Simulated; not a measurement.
# Rh4As16H12, a composed functional: a self-consistent calculation at fixed positions

Program: an electronic-structure code (development build), plane waves with its own PAW datasets. The cell is a stack of two films. It was generated, and needn't be a real material.

## Input

Lengths are in Å, energies in eV and positions fractional. Keys for the starting density, mixing and convergence are left out.

```yaml
crystal:
  lattice:
    - [6.843404, -0.014163, 0.029821]
    - [-1.203203, -6.651973, 0.076608]
    - [0.055755, -0.157965, 12.53869]
  atoms:
    - { symbol: Rh, position: [0.546648, 0.341679, 0.474924] }
    - { symbol: Rh, position: [0.287281, 0.59552, 0.215172] }
    - { symbol: Rh, position: [0.795254, 0.094469, 0.213431] }
    - { symbol: Rh, position: [0.034015, 0.839522, 0.475045] }
    - { symbol: As, position: [0.711987, 0.368851, 0.293143] }
    - { symbol: As, position: [0.017437, 0.672116, 0.294798] }
    - { symbol: As, position: [0.865339, 0.81018, 0.142836] }
    - { symbol: As, position: [0.566782, 0.511686, 0.141556] }
    - { symbol: As, position: [0.396884, 0.990217, 0.469788] }
    - { symbol: As, position: [0.04221, 0.330508, 0.113375] }
    - { symbol: As, position: [0.691576, 0.698238, 0.484412] }
    - { symbol: As, position: [0.537687, 0.845927, 0.317715] }
    - { symbol: As, position: [0.268775, 0.413702, 0.399637] }
    - { symbol: As, position: [0.609593, 0.058387, 0.034736] }
    - { symbol: As, position: [0.315329, 0.771146, 0.032268] }
    - { symbol: As, position: [0.97657, 0.121713, 0.398078] }
    - { symbol: As, position: [0.489976, 0.253674, 0.608612] }
    - { symbol: As, position: [0.503106, 0.752909, 0.834397] }
    - { symbol: As, position: [0.994321, 0.255925, 0.832417] }
    - { symbol: As, position: [0.996311, 0.759526, 0.604788] }
    - { symbol: H, position: [0.422317, 0.009426, 0.724081] }
    - { symbol: H, position: [0.246012, 0.503123, 0.812129] }
    - { symbol: H, position: [0.059217, 0.009487, 0.716023] }
    - { symbol: H, position: [0.246534, 0.506871, 0.634438] }
    - { symbol: H, position: [0.243487, 0.503748, 0.57412] }
    - { symbol: H, position: [0.748661, 0.705032, 0.946015] }
    - { symbol: H, position: [0.246776, 0.506447, 0.864332] }
    - { symbol: H, position: [0.742046, 0.321469, 0.946165] }
    - { symbol: H, position: [0.561105, 0.008108, 0.723338] }
    - { symbol: H, position: [0.740618, 0.185843, 0.945484] }
    - { symbol: H, position: [0.922069, 0.006745, 0.721208] }
    - { symbol: H, position: [0.747583, 0.831584, 0.945256] }
kpoints:
  mp_grid: { grid: [3, 3, 2], shift: [0.0, 0.0, 0.0] }
magnetization:
  spin_polarized: false
scf:
  occupations: { method: fermi_dirac }
  lower_state_search: "off"
hamiltonian:
  pseudopotentials: { kind: paw }
  xc: { exchange: { rpbe: 0.21, pbe: 0.79 }, correlation: pbe }
total_charge: -1
basis:
  ecutwfc: 420
```

## Result

- Free energy: -103493.4103 eV per cell, -3234.1691 eV per atom (its zero depends on the PAW datasets)
- Energy extrapolated to zero smearing: -103493.1631 eV per cell
- Valence electrons: 321
- k-points at the start of the run: 10
- Spin: not polarised

Electrons near each atom are the smooth valence density's integral over a sphere (radii in Å: Rh 1.40, As 1.40, H 0.66). The spheres may overlap, only waves up to 11 Å⁻¹ are summed, and the values aren't ionic charges.

| Atom | Electrons |
|---|---|
| Rh 1 | 17.84 |
| Rh 2 | 16.70 |
| Rh 3 | 16.72 |
| Rh 4 | 18.38 |
| As 5 | 14.32 |
| As 6 | 14.36 |
| As 7 | 14.22 |
| As 8 | 14.20 |
| As 9 | 14.23 |
| As 10 | 13.84 |
| As 11 | 14.21 |
| As 12 | 14.10 |
| As 13 | 14.19 |
| As 14 | 14.10 |
| As 15 | 13.86 |
| As 16 | 14.20 |
| As 17 | 15.73 |
| As 18 | 13.67 |
| As 19 | 13.63 |
| As 20 | 16.29 |
| H 21 | 0.63 |
| H 22 | 0.88 |
| H 23 | 0.65 |
| H 24 | 0.80 |
| H 25 | 0.79 |
| H 26 | 0.70 |
| H 27 | 0.88 |
| H 28 | 0.64 |
| H 29 | 0.64 |
| H 30 | 0.77 |
| H 31 | 0.64 |
| H 32 | 0.71 |

Long-wave Fourier components of the smooth valence density, as its integral over the cell times exp(-iG·r), in electrons:

| h k l | d, Å | Re | Im |
|---|---|---|---|
| 0 0 1 | 12.535 | -39.5 | -87.3 |
| 1 0 0 | 6.736 | -11.9 | 17.5 |
| 0 1 0 | 6.653 | -0.96 | 20.9 |
| 0 0 2 | 6.268 | 16.0 | 1.20 |
| 1 0 1 | 5.966 | 17.1 | 1.30 |
| 0 1 1 | 5.938 | 5.93 | 17.4 |
| 1 0 -1 | 5.902 | -16.8 | 12.8 |
| 0 1 -1 | 5.817 | -11.3 | -13.3 |
| 1 -1 0 | 5.215 | -3.99 | 19.1 |
| 1 -1 -1 | 4.831 | -49.6 | 60.3 |
| 1 -1 1 | 4.799 | -15.4 | 71.9 |
| 0 1 2 | 4.620 | 31.4 | 9.87 |
| 1 0 2 | 4.619 | -12.3 | -14.5 |
| 1 0 -2 | 4.559 | -30.3 | -11.8 |

This state isn't known to be the ground state.
